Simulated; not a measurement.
# Ni2Pr2, PBEsol: a self-consistent calculation at fixed positions

Program: an electronic-structure code (development build), plane waves with its own PAW datasets. The cell matches entry 1534001 of the Crystallography Open Database, at 1.008 times its volume per atom.

## Input

Lengths are in Å, energies in eV and positions fractional. Keys for the starting density, mixing and convergence are left out.

```yaml
crystal:
  lattice:
    - [1.92031918, 5.28517636, 0.0]
    - [1.92031918, -5.28517636, 0.0]
    - [0.0, 0.0, -4.38033492]
  atoms:
    - { symbol: Ni, position: [0.0724, 0.9276, 0.25] }
    - { symbol: Ni, position: [0.9276, 0.0724, 0.75] }
    - { symbol: Pr, position: [0.36178, 0.63822, 0.25] }
    - { symbol: Pr, position: [0.63822, 0.36178, 0.75] }
kpoints:
  mp_grid: { grid: [5, 5, 4], shift: [0.0, 0.0, 0.0] }
magnetization:
  spin_polarized: false
scf:
  occupations: { method: fermi_dirac }
  lower_state_search: "off"
hamiltonian:
  pseudopotentials: { kind: paw }
  xc: pbesol
basis:
  ecutwfc: 420
```

## Result

- Free energy: -25293.0527 eV per cell, -6323.2632 eV per atom (its zero depends on the PAW datasets)
- Energy extrapolated to zero smearing: -25292.6352 eV per cell
- Valence electrons: 62
- k-points at the start of the run: 27
- Spin: not polarised

Electrons near each atom are the smooth valence density's integral over a sphere (radii in Å: Ni 1.38, Pr 1.40). The spheres may overlap, only waves up to 11 Å⁻¹ are summed, and the values aren't ionic charges.

| Atom | Electrons |
|---|---|
| Ni 1 | 17.57 |
| Ni 2 | 17.57 |
| Pr 3 | 10.43 |
| Pr 4 | 10.43 |

Long-wave Fourier components of the smooth valence density, as its integral over the cell times exp(-iG·r), in electrons:

| h k l | d, Å | Re | Im |
|---|---|---|---|
| 1 -1 0 | 5.285 | 16.9 | 0.00 |
| 0 1 0 | 3.610 | 17.4 | 0.00 |
| 1 0 0 | 3.610 | 17.4 | 0.00 |
| 1 -1 1 | 3.373 | -9.87 | 0.00 |
| 1 -1 -1 | 3.373 | 9.87 | 0.00 |
| 0 1 1 | 2.786 | 19.1 | 0.00 |
| 0 1 -1 | 2.786 | -19.1 | 0.00 |
| 1 0 1 | 2.786 | -19.1 | 0.00 |
| 1 0 -1 | 2.786 | 19.1 | 0.00 |
| 2 -2 0 | 2.643 | -15.0 | 0.00 |
| 2 -1 0 | 2.596 | 12.7 | 0.00 |
| 1 -2 0 | 2.596 | 12.7 | 0.00 |
| 2 -2 1 | 2.263 | -24.4 | 0.00 |
| 2 -2 -1 | 2.263 | 24.4 | 0.00 |

This state isn't known to be the ground state.
